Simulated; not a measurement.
# MnO, r2SCAN0: a self-consistent calculation at fixed positions

Program: an electronic-structure code (development build), plane waves with its own PAW datasets. The cell is a known structure type with other elements put in, at an estimated volume. It was generated, and needn't be a real material.

## Input

Lengths are in Å, energies in eV and positions fractional. Keys for the starting density, mixing and convergence are left out.

```yaml
crystal:
  lattice:
    - [0.0, 2.019613, 2.019613]
    - [2.019613, 0.0, 2.019613]
    - [2.019613, 2.019613, 0.0]
  atoms:
    - { symbol: Mn, position: [0.0, 0.0, 0.0], spin: 4.5 }
    - { symbol: O, position: [0.5, 0.5, 0.5] }
kpoints:
  mp_grid: { grid: [8, 8, 8], shift: [0, 0, 0] }
magnetization:
  spin_polarized: true
scf:
  occupations: { method: fermi_dirac }
hamiltonian:
  pseudopotentials: { kind: paw }
  xc: r2scan0
basis:
  ecutwfc: 500
```

## Result

- Free energy: -4471.3446 eV per cell, -2235.6723 eV per atom (its zero depends on the PAW datasets)
- Energy extrapolated to zero smearing: -4471.3444 eV per cell
- Valence electrons: 21
- k-points at the start of the run: 29
- Spin: collinear
- Total spin moment of the cell: about 5.0 μB

Electrons near each atom are the smooth valence density's integral over a sphere (radii in Å: Mn 1.40, O 0.95). The spheres may overlap, only waves up to 11 Å⁻¹ are summed, and the values aren't ionic charges. The spin moments are the program's own, from other spheres that don't overlap.

| Atom | Electrons | Spin moment, μB |
|---|---|---|
| Mn 1 | 15.22 | 4.10 |
| O 2 | 6.00 | 0.33 |

Long-wave Fourier components of the smooth valence density, as its integral over the cell times exp(-iG·r), in electrons:

| h k l | d, Å | Re | Im |
|---|---|---|---|
| 0 0 1 | 2.332 | 5.06 | 0.00 |
| 0 1 0 | 2.332 | 5.06 | 0.00 |
| 1 0 0 | 2.332 | 5.06 | 0.00 |
| 1 1 1 | 2.332 | 5.06 | 0.00 |
| 0 1 1 | 2.020 | 10.9 | 0.00 |
| 1 0 1 | 2.020 | 10.9 | 0.00 |
| 1 1 0 | 2.020 | 10.9 | 0.00 |
| 0 1 -1 | 1.428 | 6.54 | 0.00 |
| 1 0 -1 | 1.428 | 6.54 | 0.00 |
| 1 1 2 | 1.428 | 6.54 | 0.00 |
| 1 -1 0 | 1.428 | 6.54 | 0.00 |
| 1 2 1 | 1.428 | 6.54 | 0.00 |
| 2 1 1 | 1.428 | 6.54 | 0.00 |
| 0 1 2 | 1.218 | 2.58 | 0.00 |

This state isn't known to be the ground state.
